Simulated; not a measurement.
# Cu, PBE: a self-consistent calculation at fixed positions

Program: an electronic-structure code (development build), plane waves with its own PAW datasets. The system is an isolated atom, molecule or cluster in a periodic box.

## Input

Lengths are in Å, energies in eV and positions fractional. Keys for the starting density, mixing and convergence are left out.

```yaml
crystal:
  lattice:
    - [6.693366, 0.0, 0.0]
    - [0.0, 7.926483, 0.0]
    - [0.0, 0.0, 8.938541]
  atoms:
    - { symbol: Cu, position: [0.285155, 0.292769, 0.184481] }
kpoints:
  mp_grid: { grid: [1, 1, 1], shift: [0.0, 0.0, 0.0] }
magnetization:
  spin_polarized: false
scf:
  occupations: { method: fermi_dirac }
  lower_state_search: "off"
hamiltonian:
  pseudopotentials: { kind: paw }
  xc: pbe
basis:
  ecutwfc: 420
```

## Result

- Free energy: -6621.6196 eV per cell, -6621.6196 eV per atom (its zero depends on the PAW datasets)
- Energy extrapolated to zero smearing: -6621.5362 eV per cell
- Valence electrons: 19
- k-points at the start of the run: 1
- Spin: not polarised

Electrons near each atom are the smooth valence density's integral over a sphere (radii in Å: Cu 1.40). The spheres may overlap, only waves up to 11 Å⁻¹ are summed, and the values aren't ionic charges.

| Atom | Electrons |
|---|---|
| Cu 1 | 17.89 |

Long-wave Fourier components of the smooth valence density, as its integral over the cell times exp(-iG·r), in electrons:

| h k l | d, Å | Re | Im |
|---|---|---|---|
| 0 0 1 | 8.938 | 7.32 | -16.8 |
| 0 1 0 | 7.926 | -4.81 | -17.5 |
| 1 0 0 | 6.693 | -3.90 | -17.4 |
| 0 1 1 | 5.931 | -17.3 | -2.50 |
| 0 1 -1 | 5.931 | 13.6 | -11.0 |
| 1 0 1 | 5.358 | -16.9 | -3.27 |
| 1 0 -1 | 5.358 | 13.9 | -10.2 |
| 1 1 0 | 5.114 | -15.1 | 8.04 |
| 1 -1 0 | 5.114 | 17.1 | 0.82 |
| 0 0 2 | 4.469 | -11.3 | -12.2 |
| 1 1 1 | 4.439 | 1.29 | 16.5 |
| 1 1 -1 | 4.439 | -13.0 | -10.3 |
| 1 -1 1 | 4.439 | 7.35 | -14.9 |
| 1 -1 -1 | 4.439 | 5.90 | 15.5 |

This state isn't known to be the ground state.
